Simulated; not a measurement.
# Na2Os2F6, HSE06: a self-consistent calculation at fixed positions

Program: an electronic-structure code (development build), plane waves with its own PAW datasets. The cell is a known structure type with other elements put in, at an estimated volume. It was generated, and needn't be a real material.

## Input

Lengths are in Å, energies in eV and positions fractional. Keys for the starting density, mixing and convergence are left out.

```yaml
crystal:
  lattice:
    - [3.166939, 0.0, 0.0]
    - [1.583469, -5.151849, 0.0]
    - [0.0, 0.0, -7.528158]
  atoms:
    - { symbol: Na, position: [0.7457, 0.5086, 0.75] }
    - { symbol: Na, position: [0.2543, 0.4914, 0.25] }
    - { symbol: Os, position: [0.0, 0.0, 0.0] }
    - { symbol: Os, position: [0.0, 0.0, 0.5] }
    - { symbol: F, position: [0.0842, 0.8316, 0.75] }
    - { symbol: F, position: [0.9158, 0.1684, 0.25] }
    - { symbol: F, position: [0.6278, 0.7444, 0.0563] }
    - { symbol: F, position: [0.3722, 0.2556, 0.5563] }
    - { symbol: F, position: [0.3722, 0.2556, 0.9437] }
    - { symbol: F, position: [0.6278, 0.7444, 0.4437] }
kpoints:
  mp_grid: { grid: [4, 2, 2], shift: [0, 0, 0] }
magnetization:
  spin_polarized: false
scf:
  occupations: { method: fermi_dirac }
hamiltonian:
  pseudopotentials: { kind: paw }
  xc: hse06
basis:
  ecutwfc: 420
```

## Result

The hybrid ran on the mesh above. Its free energy and density were then corrected to a 6×4×3 mesh, by adding the change that a PBE run showed between the two meshes.

- Free energy: -30591.2083 eV per cell, -3059.1208 eV per atom (its zero depends on the PAW datasets)
- Valence electrons: 92
- k-points at the start of the run: 12
- Spin: not polarised

Electrons near each atom are the smooth valence density's integral over a sphere (radii in Å: Na 1.40, Os 1.40, F 0.96). The spheres may overlap, only waves up to 11 Å⁻¹ are summed, and the values aren't ionic charges.

| Atom | Electrons |
|---|---|
| Na 1 | 8.29 |
| Na 2 | 8.29 |
| Os 3 | 14.92 |
| Os 4 | 14.92 |
| F 5 | 6.80 |
| F 6 | 6.80 |
| F 7 | 6.77 |
| F 8 | 6.77 |
| F 9 | 6.77 |
| F 10 | 6.77 |

Long-wave Fourier components of the smooth valence density, as its integral over the cell times exp(-iG·r), in electrons:

| h k l | d, Å | Re | Im |
|---|---|---|---|
| 0 1 0 | 5.152 | 15.7 | 0.00 |
| 0 1 1 | 4.252 | -2.99 | 0.00 |
| 0 1 -1 | 4.252 | 2.99 | 0.00 |
| 0 0 2 | 3.764 | 13.7 | 0.00 |
| 0 1 2 | 3.039 | 25.7 | 0.00 |
| 0 1 -2 | 3.039 | 25.7 | 0.00 |
| 1 0 0 | 3.027 | 12.3 | 0.00 |
| 1 1 0 | 3.027 | 12.3 | 0.00 |
| 1 0 1 | 2.809 | -2.40 | 0.00 |
| 1 0 -1 | 2.809 | 2.40 | 0.00 |
| 1 1 1 | 2.809 | 2.40 | 0.00 |
| 1 1 -1 | 2.809 | -2.40 | 0.00 |
| 0 2 0 | 2.576 | 2.60 | 0.00 |
| 0 2 1 | 2.437 | -7.21 | 0.00 |

This state isn't known to be the ground state.
